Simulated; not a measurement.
# Dy3Ge2NiAl3, PBE: a self-consistent calculation at fixed positions

Program: an electronic-structure code (development build), plane waves with its own PAW datasets. The cell is a known structure type with other elements put in, then strained and with its atoms displaced. It was generated, and needn't be a real material.

## Input

Lengths are in Å, energies in eV and positions fractional. Keys for the starting density, mixing and convergence are left out.

```yaml
crystal:
  lattice:
    - [7.018875, -0.056826, -0.059867]
    - [-3.55865, 5.952055, 0.028295]
    - [-0.036327, -0.001148, 4.120509]
  atoms:
    - { symbol: Dy, position: [0.000755, 0.412774, 0.489885] }
    - { symbol: Dy, position: [0.413568, 0.99833, 0.516799] }
    - { symbol: Dy, position: [0.571419, 0.576367, 0.489998] }
    - { symbol: Ge, position: [0.684761, 0.36075, 0.013838] }
    - { symbol: Ge, position: [0.328507, 0.661844, 0.009804] }
    - { symbol: Ni, position: [0.987575, 0.023624, 0.522819] }
    - { symbol: Al, position: [0.744058, 0.998299, 0.037784] }
    - { symbol: Al, position: [0.194525, 0.233585, 0.032028] }
    - { symbol: Al, position: [0.99326, 0.78629, 0.013326] }
kpoints:
  mp_grid: { grid: [3, 3, 5], shift: [0.5, 0.0, 0.0] }
magnetization:
  spin_polarized: false
scf:
  occupations: { method: fermi_dirac }
  lower_state_search: "off"
hamiltonian:
  pseudopotentials: { kind: paw }
  xc: pbe
basis:
  ecutwfc: 420
```

## Result

- Free energy: -47853.3714 eV per cell, -5317.0413 eV per atom (its zero depends on the PAW datasets)
- Energy extrapolated to zero smearing: -47852.2335 eV per cell
- Valence electrons: 115
- k-points at the start of the run: 23
- Spin: not polarised

Electrons near each atom are the smooth valence density's integral over a sphere (radii in Å: Dy 1.40, Ge 1.40, Ni 1.38, Al 1.40). The spheres may overlap, only waves up to 11 Å⁻¹ are summed, and the values aren't ionic charges.

| Atom | Electrons |
|---|---|
| Dy 1 | 18.07 |
| Dy 2 | 17.96 |
| Dy 3 | 17.99 |
| Ge 4 | 13.13 |
| Ge 5 | 13.20 |
| Ni 6 | 17.76 |
| Al 7 | 2.22 |
| Al 8 | 2.24 |
| Al 9 | 2.13 |

Long-wave Fourier components of the smooth valence density, as its integral over the cell times exp(-iG·r), in electrons:

| h k l | d, Å | Re | Im |
|---|---|---|---|
| 1 -1 0 | 6.082 | -5.63 | 4.86 |
| 1 0 0 | 5.995 | -4.84 | 0.45 |
| 0 1 0 | 5.923 | -8.38 | -2.32 |
| 0 0 1 | 4.120 | -34.7 | -0.50 |
| 2 -1 0 | 3.509 | 17.0 | 27.9 |
| 1 -2 0 | 3.466 | 15.5 | -17.4 |
| 1 -1 -1 | 3.434 | -13.7 | -5.18 |
| 1 0 -1 | 3.420 | -13.2 | -0.76 |
| 1 1 0 | 3.417 | 19.0 | -27.6 |
| 1 -1 1 | 3.388 | -12.3 | -2.78 |
| 0 1 -1 | 3.384 | -14.9 | -2.05 |
| 0 1 1 | 3.381 | -14.9 | 9.35 |
| 1 0 1 | 3.372 | -10.6 | 1.76 |
| 2 -2 0 | 3.041 | 25.7 | 5.86 |

This state isn't known to be the ground state.
